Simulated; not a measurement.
# Sb4Ce4Te4, PBE: a self-consistent calculation at fixed positions

Program: an electronic-structure code (development build), plane waves with its own PAW datasets. The cell matches entry 1526918 of the Crystallography Open Database, at 1.006 times its volume per atom.

## Input

Lengths are in Å, energies in eV and positions fractional. Keys for the starting density, mixing and convergence are left out.

```yaml
crystal:
  lattice:
    - [19.079674, 0.0, 0.0]
    - [0.0, 4.360977, 0.0]
    - [0.0, 0.0, 4.375006]
  atoms:
    - { symbol: Sb, position: [0.50068, 0.75, 0.2341] }
    - { symbol: Sb, position: [0.99932, 0.25, 0.7341] }
    - { symbol: Sb, position: [0.00068, 0.75, 0.2659] }
    - { symbol: Sb, position: [0.49932, 0.25, 0.7659] }
    - { symbol: Ce, position: [0.36143, 0.25, 0.2639] }
    - { symbol: Ce, position: [0.13857, 0.75, 0.7639] }
    - { symbol: Ce, position: [0.86143, 0.25, 0.2361] }
    - { symbol: Ce, position: [0.63857, 0.75, 0.7361] }
    - { symbol: Te, position: [0.18658, 0.25, 0.2639] }
    - { symbol: Te, position: [0.31342, 0.75, 0.7639] }
    - { symbol: Te, position: [0.68658, 0.25, 0.2361] }
    - { symbol: Te, position: [0.81342, 0.75, 0.7361] }
kpoints:
  mp_grid: { grid: [1, 4, 4], shift: [0.5, 0.5, 0.0] }
magnetization:
  spin_polarized: false
scf:
  occupations: { method: fermi_dirac }
  lower_state_search: "off"
hamiltonian:
  pseudopotentials: { kind: paw }
  xc: pbe
basis:
  ecutwfc: 420
```

## Result

- Free energy: -80174.0450 eV per cell, -6681.1704 eV per atom (its zero depends on the PAW datasets)
- Energy extrapolated to zero smearing: -80173.5374 eV per cell
- Valence electrons: 172
- k-points at the start of the run: 6
- Spin: not polarised

Electrons near each atom are the smooth valence density's integral over a sphere (radii in Å: Sb 1.40, Ce 1.40, Te 1.40). The spheres may overlap, only waves up to 11 Å⁻¹ are summed, and the values aren't ionic charges.

| Atom | Electrons |
|---|---|
| Sb 1 | 13.10 |
| Sb 2 | 13.10 |
| Sb 3 | 13.10 |
| Sb 4 | 13.10 |
| Ce 5 | 9.27 |
| Ce 6 | 9.27 |
| Ce 7 | 9.27 |
| Ce 8 | 9.27 |
| Te 9 | 14.20 |
| Te 10 | 14.20 |
| Te 11 | 14.20 |
| Te 12 | 14.20 |

Long-wave Fourier components of the smooth valence density, as the integral over the cell of the density times exp(-iG·r), in electrons:

| h k l | d, Å | Re | Im |
|---|---|---|---|
| 2 0 0 | 9.540 | 6.98 | 0.00 |
| 4 0 0 | 4.770 | 16.4 | 0.00 |
| 1 0 1 | 4.264 | -4.49 | 0.00 |
| 1 0 -1 | 4.264 | -4.49 | 0.00 |
| 2 0 1 | 3.977 | -7.32 | 0.00 |
| 2 0 -1 | 3.977 | 7.32 | 0.00 |
| 2 1 0 | 3.966 | -6.63 | 0.00 |
| 2 -1 0 | 3.966 | 6.63 | 0.00 |
| 3 0 1 | 3.604 | -2.28 | 0.00 |
| 3 0 -1 | 3.604 | -2.28 | 0.00 |
| 4 0 1 | 3.224 | 32.5 | 0.00 |
| 4 0 -1 | 3.224 | -32.5 | 0.00 |
| 4 1 0 | 3.219 | 33.9 | 0.00 |
| 4 -1 0 | 3.219 | -33.9 | 0.00 |

This state isn't known to be the ground state. Spin polarisation was switched off, and a magnetic state may lie much lower.
